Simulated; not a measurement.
# Hg2Pr2, r2SCAN: a self-consistent calculation at fixed positions

Program: an electronic-structure code (development build), plane waves with its own PAW datasets. The cell is a known structure type with other elements put in, at an estimated volume. It was generated, and needn't be a real material.

## Input

Lengths are in Å, energies in eV and positions fractional. Keys for the starting density, mixing and convergence are left out.

```yaml
crystal:
  lattice:
    - [6.52488446, 0.0, 0.0]
    - [0.0, 6.52488446, 0.0]
    - [0.0, 0.0, 5.29869839]
  atoms:
    - { symbol: Hg, position: [0.5, 0.5, 0.0] }
    - { symbol: Hg, position: [0.0, 0.0, 0.0] }
    - { symbol: Pr, position: [0.0, 0.5, 0.5] }
    - { symbol: Pr, position: [0.5, 0.0, 0.5] }
kpoints:
  mp_grid: { grid: [3, 3, 4], shift: [0.5, 0.5, 0.5] }
magnetization:
  spin_polarized: false
scf:
  occupations: { method: gaussian, width: 0.0251 }
  lower_state_search: standard
hamiltonian:
  pseudopotentials: { kind: paw }
  xc: r2scan
basis:
  ecutwfc: 500
```

## Result

- Free energy: -41546.3995 eV per cell, -10386.5999 eV per atom (its zero depends on the PAW datasets)
- Energy extrapolated to zero smearing: -41546.3812 eV per cell
- Valence electrons: 66
- k-points at the start of the run: 18 (the crystal's symmetry wasn't imposed)
- Spin: not polarised

Electrons near each atom are the smooth valence density's integral over a sphere (radii in Å: Hg 1.40, Pr 1.40). The spheres may overlap, only waves up to 11 Å⁻¹ are summed, and the values aren't ionic charges.

| Atom | Electrons |
|---|---|
| Hg 1 | 18.44 |
| Hg 2 | 18.44 |
| Pr 3 | 10.24 |
| Pr 4 | 10.24 |

Long-wave Fourier components of the smooth valence density, as the integral over the cell of the density times exp(-iG·r), in electrons:

| h k l | d, Å | Re | Im |
|---|---|---|---|
| 0 0 1 | 5.299 | 15.4 | 0.00 |
| 1 1 0 | 4.614 | 15.6 | 0.00 |
| 1 -1 0 | 4.614 | 15.6 | 0.00 |
| 1 1 1 | 3.480 | 41.3 | 0.00 |
| 1 1 -1 | 3.480 | 41.3 | 0.00 |
| 1 -1 1 | 3.480 | 41.3 | 0.00 |
| 1 -1 -1 | 3.480 | 41.3 | 0.00 |
| 0 2 0 | 3.262 | 39.2 | 0.00 |
| 2 0 0 | 3.262 | 39.2 | 0.00 |
| 0 2 1 | 2.778 | 12.9 | 0.00 |
| 0 2 -1 | 2.778 | 12.9 | 0.00 |
| 2 0 1 | 2.778 | 12.9 | 0.00 |
| 2 0 -1 | 2.778 | 12.9 | 0.00 |
| 0 0 2 | 2.649 | 32.0 | 0.00 |

This state isn't known to be the ground state. Spin polarisation was switched off, and a magnetic state may lie much lower.
